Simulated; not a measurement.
# Be4Tl2Pb4, PBE: a self-consistent calculation at fixed positions

Program: an electronic-structure code (development build), plane waves with its own PAW datasets. The cell is a known structure type with other elements put in, then strained and with its atoms displaced. It was generated, and needn't be a real material.

## Input

Lengths are in Å, energies in eV and positions fractional. Keys for the starting density, mixing and convergence are left out.

```yaml
crystal:
  lattice:
    - [-3.587675, 3.353198, 4.642189]
    - [3.264378, -3.386882, 4.426594]
    - [3.466284, 3.265491, -4.667264]
  atoms:
    - { symbol: Be, position: [0.872763, 0.37068, 0.239733] }
    - { symbol: Be, position: [0.370686, 0.125255, 0.50022] }
    - { symbol: Be, position: [0.129796, 0.622292, 0.754964] }
    - { symbol: Be, position: [0.630862, 0.870297, 0.501982] }
    - { symbol: Tl, position: [0.254142, 0.249963, 0.004902] }
    - { symbol: Tl, position: [0.749789, 0.738149, 0.996306] }
    - { symbol: Pb, position: [0.331019, 0.830358, 0.162297] }
    - { symbol: Pb, position: [0.837304, 0.676441, 0.505215] }
    - { symbol: Pb, position: [0.666771, 0.16483, 0.829889] }
    - { symbol: Pb, position: [0.162433, 0.328951, 0.497365] }
kpoints:
  mp_grid: { grid: [4, 4, 4], shift: [0.0, 0.5, 0.5] }
magnetization:
  spin_polarized: false
scf:
  occupations: { method: fermi_dirac }
  lower_state_search: "off"
hamiltonian:
  pseudopotentials: { kind: paw }
  xc: pbe
basis:
  ecutwfc: 420
```

## Result

- Free energy: -70863.4615 eV per cell, -7086.3461 eV per atom (its zero depends on the PAW datasets)
- Energy extrapolated to zero smearing: -70863.3983 eV per cell
- Valence electrons: 90
- k-points at the start of the run: 32
- Spin: not polarised

Electrons near each atom are the smooth valence density's integral over a sphere (radii in Å: Be 1.31, Tl 1.40, Pb 1.40). The spheres may overlap, only waves up to 11 Å⁻¹ are summed, and the values aren't ionic charges.

| Atom | Electrons |
|---|---|
| Be 1 | 3.64 |
| Be 2 | 3.61 |
| Be 3 | 3.76 |
| Be 4 | 3.69 |
| Tl 5 | 11.26 |
| Tl 6 | 11.26 |
| Pb 7 | 12.77 |
| Pb 8 | 12.69 |
| Pb 9 | 12.80 |
| Pb 10 | 12.72 |

Long-wave Fourier components of the smooth valence density, as its integral over the cell times exp(-iG·r), in electrons:

| h k l | d, Å | Re | Im |
|---|---|---|---|
| 1 0 -1 | 5.587 | 0.35 | -0.25 |
| 0 1 -1 | 5.365 | -0.66 | -0.03 |
| 1 0 0 | 5.317 | 0.38 | -0.07 |
| 0 1 0 | 5.217 | 0.02 | 0.30 |
| 1 -1 0 | 4.801 | 6.91 | -0.52 |
| 0 0 1 | 4.628 | 6.60 | 0.38 |
| 1 1 -1 | 4.526 | 27.2 | -0.73 |
| 2 0 -1 | 3.369 | -25.8 | 0.64 |
| 1 -1 -1 | 3.357 | -2.06 | -0.65 |
| 1 1 -2 | 3.330 | -25.2 | -0.77 |
| 1 -1 1 | 3.308 | -1.50 | -1.03 |
| 0 2 -1 | 3.223 | -23.4 | -1.53 |
| 1 1 0 | 3.149 | -23.6 | 0.07 |
| 2 -1 -1 | 2.935 | -19.6 | -0.30 |

This state isn't known to be the ground state.
